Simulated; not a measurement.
# Pd4Sb4Se4, a composed functional: a self-consistent calculation at fixed positions

Program: an electronic-structure code (development build), plane waves with its own PAW datasets. The cell matches entry 9004907 of the Crystallography Open Database, at 0.976 times its volume per atom.

## Input

Lengths are in Å, energies in eV and positions fractional. Keys for the starting density, mixing and convergence are left out.

```yaml
crystal:
  lattice:
    - [6.26749071, 0.0, 0.0]
    - [0.0, 6.26749071, 0.0]
    - [0.0, 0.0, 6.26749071]
  atoms:
    - { symbol: Pd, position: [0.2539, 0.7461, 0.2461] }
    - { symbol: Pd, position: [0.2461, 0.2539, 0.7461] }
    - { symbol: Pd, position: [0.7539, 0.7539, 0.7539] }
    - { symbol: Pd, position: [0.7461, 0.2461, 0.2539] }
    - { symbol: Sb, position: [0.12677, 0.12677, 0.12677] }
    - { symbol: Sb, position: [0.37323, 0.87323, 0.62677] }
    - { symbol: Sb, position: [0.62677, 0.37323, 0.87323] }
    - { symbol: Sb, position: [0.87323, 0.62677, 0.37323] }
    - { symbol: Se, position: [0.63232, 0.86768, 0.13232] }
    - { symbol: Se, position: [0.86768, 0.13232, 0.63232] }
    - { symbol: Se, position: [0.13232, 0.63232, 0.86768] }
    - { symbol: Se, position: [0.36768, 0.36768, 0.36768] }
kpoints:
  mp_grid: { grid: [3, 3, 3], shift: [0.5, 0.5, 0.5] }
magnetization:
  spin_polarized: false
scf:
  occupations: { method: fermi_dirac }
  lower_state_search: "off"
hamiltonian:
  pseudopotentials: { kind: paw }
  xc: { exchange: rpw86, correlation: pbe }
basis:
  ecutwfc: 420
```

## Result

- Free energy: -76224.2157 eV per cell, -6352.0180 eV per atom (its zero depends on the PAW datasets)
- Energy extrapolated to zero smearing: -76224.1060 eV per cell
- Valence electrons: 196
- k-points at the start of the run: 4
- Spin: not polarised

Electrons near each atom are the smooth valence density's integral over a sphere (radii in Å: Pd 1.40, Sb 1.40, Se 1.40). The spheres may overlap, only waves up to 11 Å⁻¹ are summed, and the values aren't ionic charges.

| Atom | Electrons |
|---|---|
| Pd 1 | 17.50 |
| Pd 2 | 17.50 |
| Pd 3 | 17.50 |
| Pd 4 | 17.50 |
| Sb 5 | 13.18 |
| Sb 6 | 13.18 |
| Sb 7 | 13.18 |
| Sb 8 | 13.18 |
| Se 9 | 15.12 |
| Se 10 | 15.12 |
| Se 11 | 15.12 |
| Se 12 | 15.12 |

Long-wave Fourier components of the smooth valence density, as its integral over the cell times exp(-iG·r), in electrons:

| h k l | d, Å | Re | Im |
|---|---|---|---|
| 0 1 1 | 4.432 | 0.00 | 4.84 |
| 0 1 -1 | 4.432 | 0.00 | 4.84 |
| 1 0 1 | 4.432 | 0.00 | 4.84 |
| 1 0 -1 | 4.432 | 0.00 | -4.84 |
| 1 1 0 | 4.432 | 0.00 | 4.84 |
| 1 -1 0 | 4.432 | 0.00 | 4.84 |
| 1 1 1 | 3.619 | -0.92 | -18.6 |
| 1 1 -1 | 3.619 | -0.92 | 18.6 |
| 1 -1 1 | 3.619 | -0.92 | 18.6 |
| 1 -1 -1 | 3.619 | -0.92 | -18.6 |
| 0 0 2 | 3.134 | -53.1 | 0.00 |
| 0 2 0 | 3.134 | -53.1 | 0.00 |
| 2 0 0 | 3.134 | -53.1 | 0.00 |
| 0 1 2 | 2.803 | 0.00 | -51.2 |

This state isn't known to be the ground state.
